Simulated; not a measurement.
# Ni6S8, PBE +U: a self-consistent calculation at fixed positions

Program: an electronic-structure code (development build), plane waves with its own PAW datasets. The cell is a slab in vacuum. It was generated, and needn't be a real material.

## Input

Lengths are in Å, energies in eV and positions fractional. Keys for the starting density, mixing and convergence are left out.

```yaml
crystal:
  lattice:
    - [6.580195, 0.0, 0.0]
    - [3.215415, -6.045303, 0.0]
    - [0.0, 0.0, 21.34821873]
  atoms:
    - { symbol: Ni, position: [0.078073, 0.109742, 0.43583242], spin: 2.0 }
    - { symbol: Ni, position: [0.394157, 0.440226, 0.50503851], spin: 2.0 }
    - { symbol: Ni, position: [0.882094, 0.933735, 0.60116201], spin: 2.0 }
    - { symbol: Ni, position: [0.709329, 0.778085, 0.46984844], spin: 2.0 }
    - { symbol: Ni, position: [0.375412, 0.942033, 0.59352359], spin: 2.0 }
    - { symbol: Ni, position: [0.876357, 0.423926, 0.60184032], spin: 2.0 }
    - { symbol: S, position: [0.896813, 0.894372, 0.40437303] }
    - { symbol: S, position: [0.404802, 0.438198, 0.39815968] }
    - { symbol: S, position: [0.443273, 0.929879, 0.40011591] }
    - { symbol: S, position: [0.58415, 0.069443, 0.53223134] }
    - { symbol: S, position: [0.062041, 0.089391, 0.54531666] }
    - { symbol: S, position: [0.559913, 0.630335, 0.53789857] }
    - { symbol: S, position: [0.887603, 0.465599, 0.39856966] }
    - { symbol: S, position: [0.064788, 0.61524, 0.5339751] }
kpoints:
  mp_grid: { grid: [3, 3, 1], shift: [0.0, 0.5, 0.0] }
magnetization:
  spin_polarized: true
scf:
  occupations: { method: fermi_dirac }
hamiltonian:
  pseudopotentials: { kind: paw }
  xc: pbe
  hubbard:
    projectors: all-electron-ortho-atomic
    sites: [{ species: Ni, l: d, u_eff: 1.45 }]
efield:
  axis: 3
  dipole_correction: true
  amplitude: 0.043
basis:
  ecutwfc: 420
```

## Result

- Free energy: -42246.2316 eV per cell, -3017.5880 eV per atom (its zero depends on the PAW datasets)
- Energy extrapolated to zero smearing: -42246.0084 eV per cell
- Valence electrons: 156
- k-points at the start of the run: 5
- Spin: collinear
- Total spin moment of the cell: about 2.6 μB

Electrons near each atom are the smooth valence density's integral over a sphere (radii in Å: Ni 1.38, S 1.32). The spheres may overlap, only waves up to 11 Å⁻¹ are summed, and the values aren't ionic charges. The spin moments are the program's own, from other spheres that don't overlap.

| Atom | Electrons | Spin moment, μB |
|---|---|---|
| Ni 1 | 17.54 | 0.67 |
| Ni 2 | 18.06 | -0.34 |
| Ni 3 | 17.41 | 0.69 |
| Ni 4 | 18.14 | 0.01 |
| Ni 5 | 17.69 | 0.43 |
| Ni 6 | 17.20 | 0.75 |
| S 7 | 5.06 | 0.04 |
| S 8 | 4.90 | -0.18 |
| S 9 | 5.16 | 0.04 |
| S 10 | 5.37 | 0.06 |
| S 11 | 5.44 | 0.04 |
| S 12 | 5.46 | 0.04 |
| S 13 | 5.01 | 0.06 |
| S 14 | 5.40 | 0.05 |

Long-wave Fourier components of the smooth valence density, as its integral over the cell times exp(-iG·r), in electrons:

| h k l | d, Å | Re | Im |
|---|---|---|---|
| 0 0 1 | 21.348 | -138 | 12.9 |
| 0 0 2 | 10.674 | 89.9 | -20.4 |
| 0 0 3 | 7.116 | -32.0 | 19.0 |
| 0 1 0 | 6.045 | 16.7 | 9.01 |
| 0 1 1 | 5.817 | -15.9 | -4.31 |
| 0 1 -1 | 5.817 | -10.4 | -12.3 |
| 1 0 0 | 5.809 | 8.82 | 11.1 |
| 1 1 0 | 5.750 | -9.65 | -16.5 |
| 1 0 1 | 5.606 | -11.0 | -5.25 |
| 1 0 -1 | 5.606 | 0.61 | -12.0 |
| 1 1 1 | 5.552 | 11.7 | 12.3 |
| 1 1 -1 | 5.552 | 5.34 | 13.1 |
| 0 0 4 | 5.337 | -15.0 | -8.46 |
| 0 1 2 | 5.260 | 8.01 | 1.21 |

A later search on this cell and these settings reached a state 1.8 meV per atom lower, so the state above isn't the ground state.
